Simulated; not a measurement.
# Ca2Cl2F2, HSE06: a self-consistent calculation at fixed positions

Program: an electronic-structure code (development build), plane waves with its own PAW datasets. The cell matches entry 9011173 of the Crystallography Open Database, at 0.975 times its volume per atom.

## Input

Lengths are in Å, energies in eV and positions fractional. Keys for the starting density, mixing and convergence are left out.

```yaml
crystal:
  lattice:
    - [3.860787, 0.0, 0.0]
    - [0.0, 3.860787, 0.0]
    - [0.0, 0.0, 6.759847]
  atoms:
    - { symbol: Ca, position: [0.25, 0.25, 0.1962] }
    - { symbol: Ca, position: [0.75, 0.75, 0.8038] }
    - { symbol: Cl, position: [0.25, 0.25, 0.6432] }
    - { symbol: Cl, position: [0.75, 0.75, 0.3568] }
    - { symbol: F, position: [0.75, 0.25, 0.0] }
    - { symbol: F, position: [0.25, 0.75, 0.0] }
kpoints:
  mp_grid: { grid: [3, 3, 2], shift: [0, 0, 0] }
magnetization:
  spin_polarized: false
scf:
  occupations: { method: fermi_dirac }
hamiltonian:
  pseudopotentials: { kind: paw }
  xc: hse06
basis:
  ecutwfc: 420
```

## Result

The hybrid ran on the mesh above. Its free energy and density were then corrected to a 5×5×3 mesh, by adding the change that a PBE run showed between the two meshes.

- Free energy: -7425.8162 eV per cell, -1237.6360 eV per atom (its zero depends on the PAW datasets)
- Valence electrons: 48
- k-points at the start of the run: 6
- Spin: not polarised

Electrons near each atom are the smooth valence density's integral over a sphere (radii in Å: Ca 1.40, Cl 1.28, F 0.96). The spheres may overlap, only waves up to 11 Å⁻¹ are summed, and the values aren't ionic charges.

| Atom | Electrons |
|---|---|
| Ca 1 | 8.41 |
| Ca 2 | 8.41 |
| Cl 3 | 6.30 |
| Cl 4 | 6.30 |
| F 5 | 6.79 |
| F 6 | 6.79 |

Long-wave Fourier components of the smooth valence density, as its integral over the cell times exp(-iG·r), in electrons:

| h k l | d, Å | Re | Im |
|---|---|---|---|
| 0 0 1 | 6.760 | 11.5 | 0.00 |
| 0 0 2 | 3.380 | 0.32 | 0.00 |
| 0 1 1 | 3.353 | -5.03 | 0.00 |
| 0 1 -1 | 3.353 | 5.03 | 0.00 |
| 1 0 1 | 3.353 | -5.03 | 0.00 |
| 1 0 -1 | 3.353 | 5.03 | 0.00 |
| 1 1 0 | 2.730 | -5.93 | 0.00 |
| 1 -1 0 | 2.730 | 5.93 | 0.00 |
| 0 1 2 | 2.543 | -11.3 | 0.00 |
| 0 1 -2 | 2.543 | 11.3 | 0.00 |
| 1 0 2 | 2.543 | -11.3 | 0.00 |
| 1 0 -2 | 2.543 | 11.3 | 0.00 |
| 1 1 1 | 2.531 | 10.1 | 0.00 |
| 1 1 -1 | 2.531 | 10.1 | 0.00 |

This state isn't known to be the ground state.
